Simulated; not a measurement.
# Ta3Rh2, PBE: a self-consistent calculation at fixed positions

Program: an electronic-structure code (development build), plane waves with its own PAW datasets. The cell is a crystal's, with a point defect. It was generated, and needn't be a real material.

## Input

Lengths are in Å, energies in eV and positions fractional. Keys for the starting density, mixing and convergence are left out.

```yaml
crystal:
  lattice:
    - [-0.038282, 6.292498, 0.035658]
    - [3.226863, -0.019141, 0.021163]
    - [1.569027, 1.534208, -5.258785]
  atoms:
    - { symbol: Ta, position: [0.188664, 0.370337, 0.296931] }
    - { symbol: Ta, position: [0.352755, 0.612596, 0.688423] }
    - { symbol: Ta, position: [0.79899, 0.696305, 0.68221] }
    - { symbol: Rh, position: [0.035852, 0.941734, 0.001498] }
    - { symbol: Rh, position: [0.49613, 0.978486, 0.027523] }
kpoints:
  mp_grid: { grid: [3, 6, 4], shift: [0.0, 0.5, 0.5] }
magnetization:
  spin_polarized: false
scf:
  occupations: { method: cold, width: 0.1566 }
  lower_state_search: "off"
hamiltonian:
  pseudopotentials: { kind: paw }
  xc: pbe
basis:
  ecutwfc: 420
```

## Result

- Free energy: -42600.4834 eV per cell, -8520.0967 eV per atom (its zero depends on the PAW datasets)
- Energy extrapolated to zero smearing: -42600.4855 eV per cell
- Valence electrons: 73
- k-points at the start of the run: 36
- Spin: not polarised

Electrons near each atom are the smooth valence density's integral over a sphere (radii in Å: Ta 1.40, Rh 1.40). The spheres may overlap, only waves up to 11 Å⁻¹ are summed, and the values aren't ionic charges.

| Atom | Electrons |
|---|---|
| Ta 1 | 11.15 |
| Ta 2 | 11.05 |
| Ta 3 | 10.92 |
| Rh 4 | 16.23 |
| Rh 5 | 16.30 |

Long-wave Fourier components of the smooth valence density, as its integral over the cell times exp(-iG·r), in electrons:

| h k l | d, Å | Re | Im |
|---|---|---|---|
| 1 0 0 | 6.049 | 0.44 | -12.0 |
| 0 0 1 | 5.278 | 17.7 | 6.27 |
| 1 0 1 | 4.664 | -9.85 | -5.59 |
| 1 0 -1 | 3.525 | 7.63 | 1.36 |
| 0 1 0 | 3.097 | 9.08 | 11.2 |
| 0 1 1 | 3.074 | 10.8 | -1.63 |
| 2 0 0 | 3.024 | 8.51 | 1.19 |
| 2 0 1 | 3.006 | 10.9 | -10.5 |
| 1 -1 0 | 2.861 | 5.28 | 3.32 |
| 1 1 1 | 2.825 | 2.82 | 5.66 |
| 1 0 2 | 2.708 | 3.66 | 6.81 |
| 1 -1 -1 | 2.663 | -6.58 | -9.62 |
| 1 1 0 | 2.663 | -5.15 | 2.85 |
| 0 0 2 | 2.639 | 6.09 | -8.30 |

This state isn't known to be the ground state.
